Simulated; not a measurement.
# SrF6Cr, PBE: a self-consistent calculation at fixed positions

Program: an electronic-structure code (development build), plane waves with its own PAW datasets. The cell is strained, with displaced atoms. It was generated, and needn't be a real material.

## Input

Lengths are in Å, energies in eV and positions fractional. Keys for the starting density, mixing and convergence are left out.

```yaml
crystal:
  lattice:
    - [3.599116, 2.016523, 2.347498]
    - [-3.471475, 1.896695, 2.256667]
    - [-0.039953, -3.90092, 2.291051]
  atoms:
    - { symbol: Sr, position: [0.501046, 0.496874, 0.496709] }
    - { symbol: F, position: [0.271518, 0.892518, 0.252294] }
    - { symbol: F, position: [0.267145, 0.266555, 0.876723] }
    - { symbol: F, position: [0.895268, 0.263875, 0.247497] }
    - { symbol: F, position: [0.731817, 0.115433, 0.726811] }
    - { symbol: F, position: [0.117074, 0.741847, 0.7427] }
    - { symbol: F, position: [0.727192, 0.745065, 0.113023] }
    - { symbol: Cr, position: [0.990296, 0.003236, 0.99027] }
kpoints:
  mp_grid: { grid: [4, 4, 4], shift: [0.0, 0.0, 0.0] }
magnetization:
  spin_polarized: false
scf:
  occupations: { method: fermi_dirac }
  lower_state_search: "off"
hamiltonian:
  pseudopotentials: { kind: paw }
  xc: pbe
basis:
  ecutwfc: 420
```

## Result

- Free energy: -11778.0782 eV per cell, -1472.2598 eV per atom (its zero depends on the PAW datasets)
- Energy extrapolated to zero smearing: -11777.9095 eV per cell
- Valence electrons: 66
- k-points at the start of the run: 36
- Spin: not polarised

Electrons near each atom are the smooth valence density's integral over a sphere (radii in Å: Sr 1.40, F 0.96, Cr 1.40). The spheres may overlap, only waves up to 11 Å⁻¹ are summed, and the values aren't ionic charges.

| Atom | Electrons |
|---|---|
| Sr 1 | 7.99 |
| F 2 | 6.74 |
| F 3 | 6.76 |
| F 4 | 6.77 |
| F 5 | 6.76 |
| F 6 | 6.75 |
| F 7 | 6.77 |
| Cr 8 | 16.17 |

Long-wave Fourier components of the smooth valence density, as its integral over the cell times exp(-iG·r), in electrons:

| h k l | d, Å | Re | Im |
|---|---|---|---|
| 1 0 0 | 4.642 | 11.1 | 0.28 |
| 0 1 0 | 4.464 | 12.5 | -0.54 |
| 0 0 1 | 4.456 | 12.6 | 0.77 |
| 1 -1 0 | 3.533 | 10.4 | 1.33 |
| 1 0 -1 | 3.468 | 10.4 | -0.39 |
| 0 1 -1 | 3.368 | 9.99 | -0.04 |
| 1 0 1 | 3.010 | 16.3 | 0.86 |
| 0 1 1 | 2.976 | 16.0 | 0.63 |
| 1 1 0 | 2.974 | 15.3 | 0.06 |
| 1 -1 -1 | 2.782 | 12.0 | 0.53 |
| 1 -1 1 | 2.755 | 13.6 | 1.53 |
| 1 1 -1 | 2.697 | 14.7 | -1.36 |
| 2 0 0 | 2.321 | -5.48 | 0.63 |
| 1 1 1 | 2.298 | -19.1 | 0.50 |

This state isn't known to be the ground state.
